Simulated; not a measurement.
# ErAg2In, PBEsol: a self-consistent calculation at fixed positions

Program: an electronic-structure code (development build), plane waves with its own PAW datasets. The cell is a known structure type with other elements put in, at an estimated volume. It was generated, and needn't be a real material.

## Input

Lengths are in Å, energies in eV and positions fractional. Keys for the starting density, mixing and convergence are left out.

```yaml
crystal:
  lattice:
    - [0.0, 3.412531, 3.412531]
    - [3.412531, 0.0, 3.412531]
    - [3.412531, 3.412531, 0.0]
  atoms:
    - { symbol: Er, position: [0.0, 0.0, 0.0] }
    - { symbol: Ag, position: [0.25, 0.25, 0.25] }
    - { symbol: Ag, position: [0.75, 0.75, 0.75] }
    - { symbol: In, position: [0.5, 0.5, 0.5] }
kpoints:
  mp_grid: { grid: [5, 5, 5], shift: [0.0, 0.0, 0.0] }
magnetization:
  spin_polarized: false
scf:
  occupations: { method: tetrahedron }
  lower_state_search: "off"
hamiltonian:
  pseudopotentials: { kind: paw }
  xc: pbesol
basis:
  ecutwfc: 420
```

## Result

- Free energy: -32543.3456 eV per cell, -8135.8364 eV per atom (its zero depends on the PAW datasets)
- Valence electrons: 73
- k-points at the start of the run: 10
- Spin: not polarised

Electrons near each atom are the smooth valence density's integral over a sphere (radii in Å: Er 1.40, Ag 1.40, In 1.40). The spheres may overlap, only waves up to 11 Å⁻¹ are summed, and the values aren't ionic charges.

| Atom | Electrons |
|---|---|
| Er 1 | 20.11 |
| Ag 2 | 18.17 |
| Ag 3 | 18.17 |
| In 4 | 11.54 |

Long-wave Fourier components of the smooth valence density, as its integral over the cell times exp(-iG·r), in electrons:

| h k l | d, Å | Re | Im |
|---|---|---|---|
| 0 0 1 | 3.941 | 7.63 | 0.00 |
| 0 1 0 | 3.941 | 7.63 | 0.00 |
| 1 0 0 | 3.941 | 7.63 | 0.00 |
| 1 1 1 | 3.941 | 7.63 | 0.00 |
| 0 1 1 | 3.413 | -3.38 | 0.00 |
| 1 0 1 | 3.413 | -3.38 | 0.00 |
| 1 1 0 | 3.413 | -3.38 | 0.00 |
| 0 1 -1 | 2.413 | 39.2 | 0.00 |
| 1 0 -1 | 2.413 | 39.2 | 0.00 |
| 1 1 2 | 2.413 | 39.2 | 0.00 |
| 1 2 1 | 2.413 | 39.2 | 0.00 |
| 1 -1 0 | 2.413 | 39.2 | 0.00 |
| 2 1 1 | 2.413 | 39.2 | 0.00 |
| 0 1 2 | 2.058 | 5.71 | 0.00 |

This state isn't known to be the ground state.
